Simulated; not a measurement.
# Cu4Sc4O8, PBE +U: a self-consistent calculation at fixed positions

Program: an electronic-structure code (development build), plane waves with its own PAW datasets. The cell matches entry 4000162 of the Crystallography Open Database, at 1.032 times its volume per atom.

## Input

Lengths are in Å, energies in eV and positions fractional. Keys for the starting density, mixing and convergence are left out.

```yaml
crystal:
  lattice:
    - [3.25255947, 0.0, 0.0]
    - [-3.25255947, 5.63359229, 0.0]
    - [0.0, 0.0, 11.52676677]
  atoms:
    - { symbol: Cu, position: [0.3333, 0.33335, 0.25] }
    - { symbol: Cu, position: [0.3333, 0.83335, 0.25] }
    - { symbol: Cu, position: [0.6666, 0.16665, 0.75] }
    - { symbol: Cu, position: [0.6666, 0.66665, 0.75] }
    - { symbol: Sc, position: [0.0, 0.0, 0.0] }
    - { symbol: Sc, position: [0.0, 0.5, 0.0] }
    - { symbol: Sc, position: [0.0, 0.0, 0.5] }
    - { symbol: Sc, position: [0.0, 0.5, 0.5] }
    - { symbol: O, position: [0.3333, 0.33335, 0.08953] }
    - { symbol: O, position: [0.3333, 0.83335, 0.08953] }
    - { symbol: O, position: [0.6666, 0.16665, 0.58953] }
    - { symbol: O, position: [0.6666, 0.66665, 0.58953] }
    - { symbol: O, position: [0.3333, 0.33335, 0.41047] }
    - { symbol: O, position: [0.3333, 0.83335, 0.41047] }
    - { symbol: O, position: [0.6667, 0.1667, 0.91047] }
    - { symbol: O, position: [0.6667, 0.6667, 0.91047] }
kpoints:
  mp_grid: { grid: [6, 3, 2], shift: [0.0, 0.0, 0.0] }
magnetization:
  spin_polarized: true
scf:
  occupations: { method: fermi_dirac }
hamiltonian:
  pseudopotentials: { kind: paw }
  xc: pbe
  hubbard:
    projectors: all-electron-ortho-atomic
    sites: [{ species: Cu, l: d, u_eff: 2.57 }]
basis:
  ecutwfc: 420
```

## Result

- Free energy: -39600.0830 eV per cell, -2475.0052 eV per atom (its zero depends on the PAW datasets)
- Energy extrapolated to zero smearing: -39600.0830 eV per cell
- Valence electrons: 168
- k-points at the start of the run: 20
- Spin: collinear, with every site's spin moment under 0.01 μB

Electrons near each atom are the smooth valence density's integral over a sphere (radii in Å: Cu 1.40, Sc 1.40, O 0.95). The spheres may overlap, only waves up to 11 Å⁻¹ are summed, and the values aren't ionic charges.

| Atom | Electrons |
|---|---|
| Cu 1 | 18.94 |
| Cu 2 | 18.94 |
| Cu 3 | 18.94 |
| Cu 4 | 18.94 |
| Sc 5 | 9.88 |
| Sc 6 | 9.88 |
| Sc 7 | 9.88 |
| Sc 8 | 9.88 |
| O 9 | 5.74 |
| O 10 | 5.74 |
| O 11 | 5.75 |
| O 12 | 5.75 |
| O 13 | 5.75 |
| O 14 | 5.75 |
| O 15 | 5.74 |
| O 16 | 5.74 |

Long-wave Fourier components of the smooth valence density, as its integral over the cell times exp(-iG·r), in electrons:

| h k l | d, Å | Re | Im |
|---|---|---|---|
| 0 0 2 | 5.763 | -14.3 | 0.00 |
| 0 0 4 | 2.882 | 59.8 | 0.00 |
| 1 0 0 | 2.817 | -21.8 | -0.01 |
| 1 -2 0 | 2.817 | -21.8 | -0.01 |
| 0 2 0 | 2.817 | -21.8 | 0.00 |
| 1 0 1 | 2.736 | -63.8 | -0.02 |
| 1 0 -1 | 2.736 | 63.8 | 0.02 |
| 1 -2 1 | 2.736 | 63.8 | 0.02 |
| 1 -2 -1 | 2.736 | -63.8 | -0.02 |
| 0 2 1 | 2.736 | 63.8 | 0.00 |
| 0 2 -1 | 2.736 | -63.8 | 0.00 |
| 1 0 2 | 2.531 | 41.4 | 0.01 |
| 1 0 -2 | 2.531 | 41.4 | 0.00 |
| 1 -2 2 | 2.531 | 41.4 | 0.01 |

This state isn't known to be the ground state.
